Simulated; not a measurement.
# Os4Ba2Ni2, PBE +U with spin-orbit coupling: a self-consistent calculation at fixed positions

Program: an electronic-structure code (development build), plane waves with its own PAW datasets. The cell is a known structure type with other elements put in, then strained and with its atoms displaced. It was generated, and needn't be a real material.

## Input

Lengths are in Å, energies in eV and positions fractional. Keys for the starting density, mixing and convergence are left out.

```yaml
crystal:
  lattice:
    - [4.242438, 0.005863, 0.003022]
    - [0.005863, 4.243965, -0.007306]
    - [0.006066, -0.014667, 8.505932]
  atoms:
    - { symbol: Os, position: [0.744337, 0.236037, 0.496849], spin: 2, spin_axis: [0.9061, -0.33342, -0.2604] }
    - { symbol: Os, position: [0.256531, 0.761039, 0.496983], spin: 2, spin_axis: [0.9061, -0.33342, -0.2604] }
    - { symbol: Os, position: [0.242469, 0.23369, 0.149159], spin: 2, spin_axis: [0.9061, -0.33342, -0.2604] }
    - { symbol: Os, position: [0.728394, 0.766154, 0.846304], spin: 2, spin_axis: [0.9061, -0.33342, -0.2604] }
    - { symbol: Ba, position: [0.30362, 0.252014, 0.792245] }
    - { symbol: Ba, position: [0.768544, 0.728744, 0.1794] }
    - { symbol: Ni, position: [0.249308, 0.270228, 0.401073], spin: 2, spin_axis: [0.9061, -0.33342, -0.2604] }
    - { symbol: Ni, position: [0.737682, 0.751065, 0.587538], spin: 2, spin_axis: [0.9061, -0.33342, -0.2604] }
kpoints:
  mp_grid: { grid: [4, 4, 2], shift: [0.0, 0.0, 0.0] }
magnetization:
  noncollinear: true
  spin_orbit: true
scf:
  occupations: { method: cold, width: 0.2237 }
hamiltonian:
  pseudopotentials: { kind: paw_fr }
  xc: pbe
  hubbard:
    sites: [{ species: Ni, l: d, u_eff: 5.39 }]
    projectors: all-electron-ortho-atomic
basis:
  ecutwfc: 420
```

## Result

- Free energy: -69224.9673 eV per cell, -8653.1209 eV per atom (its zero depends on the PAW datasets)
- Energy extrapolated to zero smearing: -69224.9790 eV per cell
- Valence electrons: 120
- k-points at the start of the run: 32
- Spin: spinor wavefunctions
- Total spin moment of the cell: about (0.0, -0.1, -1.8) μB

Electrons near each atom are the smooth valence density's integral over a sphere (radii in Å: Os 1.40, Ba 1.40, Ni 1.38). The spheres may overlap, only waves up to 11 Å⁻¹ are summed, and the values aren't ionic charges. The spin moments are the program's own, under a smooth weight round each atom that overlaps its neighbours', so an atom can show some of a neighbour's spin and they needn't add up to the total.

| Atom | Electrons | Spin moment (x, y, z), μB |
|---|---|---|
| Os 1 | 15.09 | 0.00, 0.00, -0.05 |
| Os 2 | 15.10 | 0.00, 0.00, -0.06 |
| Os 3 | 14.82 | 0.01, -0.03, -0.61 |
| Os 4 | 14.83 | 0.01, -0.03, -0.49 |
| Ba 5 | 7.62 | 0.00, 0.00, -0.02 |
| Ba 6 | 7.60 | 0.00, 0.00, -0.02 |
| Ni 7 | 19.12 | 0.00, 0.00, -0.09 |
| Ni 8 | 19.15 | 0.01, 0.00, -0.04 |

Eigenvalues of the Hubbard occupation matrices (spin and orbital together):

- Ni 7 3d: 0.82 0.82 0.83 0.85 0.88 0.89 0.90 0.91 0.96 0.96
- Ni 8 3d: 0.81 0.82 0.83 0.84 0.90 0.90 0.91 0.91 0.96 0.96

Long-wave Fourier components of the smooth valence density, as its integral over the cell times exp(-iG·r), in electrons:

| h k l | d, Å | Re | Im |
|---|---|---|---|
| 0 0 1 | 8.506 | -35.2 | -0.82 |
| 0 0 2 | 4.253 | 19.4 | 0.05 |
| 0 1 0 | 4.244 | 1.60 | 0.10 |
| 1 0 0 | 4.242 | -4.32 | 0.14 |
| 0 1 -1 | 3.803 | 26.0 | -1.81 |
| 1 0 1 | 3.799 | -24.5 | -4.37 |
| 1 0 -1 | 3.794 | 26.7 | 4.42 |
| 0 1 1 | 3.792 | -24.6 | 1.52 |
| 0 1 -2 | 3.009 | -11.6 | 3.53 |
| 1 0 2 | 3.006 | 12.1 | 0.49 |
| 1 1 0 | 3.005 | -33.7 | 0.27 |
| 1 0 -2 | 3.001 | -12.3 | 3.45 |
| 0 1 2 | 2.999 | 12.8 | 0.84 |
| 1 -1 0 | 2.996 | 33.3 | 2.91 |

This state isn't known to be the ground state.
